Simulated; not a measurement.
# HfCs2Cl6, a composed functional: a self-consistent calculation at fixed positions

Program: an electronic-structure code (development build), plane waves with its own PAW datasets. The cell is a known structure type with other elements put in, then strained and with its atoms displaced. It was generated, and needn't be a real material.

## Input

Lengths are in Å, energies in eV and positions fractional. Keys for the starting density, mixing and convergence are left out.

```yaml
crystal:
  lattice:
    - [-0.073069, 5.227443, 5.183368]
    - [5.308472, -0.098073, 5.208373]
    - [5.247659, 5.191634, -0.03726]
  atoms:
    - { symbol: Hf, position: [0.949939, 0.011475, 0.03849] }
    - { symbol: Cs, position: [0.264619, 0.245016, 0.234528] }
    - { symbol: Cs, position: [0.721564, 0.728946, 0.774843] }
    - { symbol: Cl, position: [0.751624, 0.239024, 0.217486] }
    - { symbol: Cl, position: [0.299047, 0.724654, 0.27572] }
    - { symbol: Cl, position: [0.244038, 0.774051, 0.756844] }
    - { symbol: Cl, position: [0.747377, 0.226196, 0.73137] }
    - { symbol: Cl, position: [0.17814, 0.291157, 0.73972] }
    - { symbol: Cl, position: [0.740164, 0.774621, 0.206664] }
kpoints:
  mp_grid: { grid: [3, 3, 3], shift: [0.5, 0.5, 0.5] }
magnetization:
  spin_polarized: false
scf:
  occupations: { method: gaussian, width: 0.1188 }
  lower_state_search: "off"
hamiltonian:
  pseudopotentials: { kind: paw }
  xc: { exchange: r2scan, correlation: pbesol }
basis:
  ecutwfc: 500
```

## Result

- Free energy: -33675.1449 eV per cell, -3741.6828 eV per atom (its zero depends on the PAW datasets)
- Energy extrapolated to zero smearing: -33675.1449 eV per cell
- Valence electrons: 86
- k-points at the start of the run: 14
- Spin: not polarised

Electrons near each atom are the smooth valence density's integral over a sphere (radii in Å: Hf 1.40, Cs 1.40, Cl 1.28). The spheres may overlap, only waves up to 11 Å⁻¹ are summed, and the values aren't ionic charges.

| Atom | Electrons |
|---|---|
| Hf 1 | 23.81 |
| Cs 2 | 6.68 |
| Cs 3 | 6.70 |
| Cl 4 | 6.42 |
| Cl 5 | 6.18 |
| Cl 6 | 6.22 |
| Cl 7 | 6.21 |
| Cl 8 | 6.23 |
| Cl 9 | 6.30 |

Long-wave Fourier components of the smooth valence density, as the integral over the cell of the density times exp(-iG·r), in electrons:

| h k l | d, Å | Re | Im |
|---|---|---|---|
| 0 1 0 | 6.146 | 22.8 | -1.51 |
| 1 0 0 | 6.107 | 20.5 | 7.52 |
| 0 0 1 | 6.054 | 24.8 | -4.79 |
| 1 1 1 | 5.996 | 22.9 | 0.46 |
| 0 1 1 | 5.313 | 20.5 | -6.82 |
| 1 0 1 | 5.257 | 20.6 | 9.05 |
| 1 1 0 | 5.214 | 21.0 | 3.02 |
| 1 -1 0 | 3.785 | 16.8 | 13.3 |
| 1 0 -1 | 3.726 | 16.1 | 9.57 |
| 0 1 -1 | 3.724 | 19.1 | 4.85 |
| 1 2 1 | 3.717 | 18.6 | 1.13 |
| 1 1 2 | 3.691 | 18.8 | -1.54 |
| 2 1 1 | 3.680 | 19.5 | 5.08 |
| 0 2 1 | 3.219 | 13.1 | -6.24 |

This state isn't known to be the ground state.
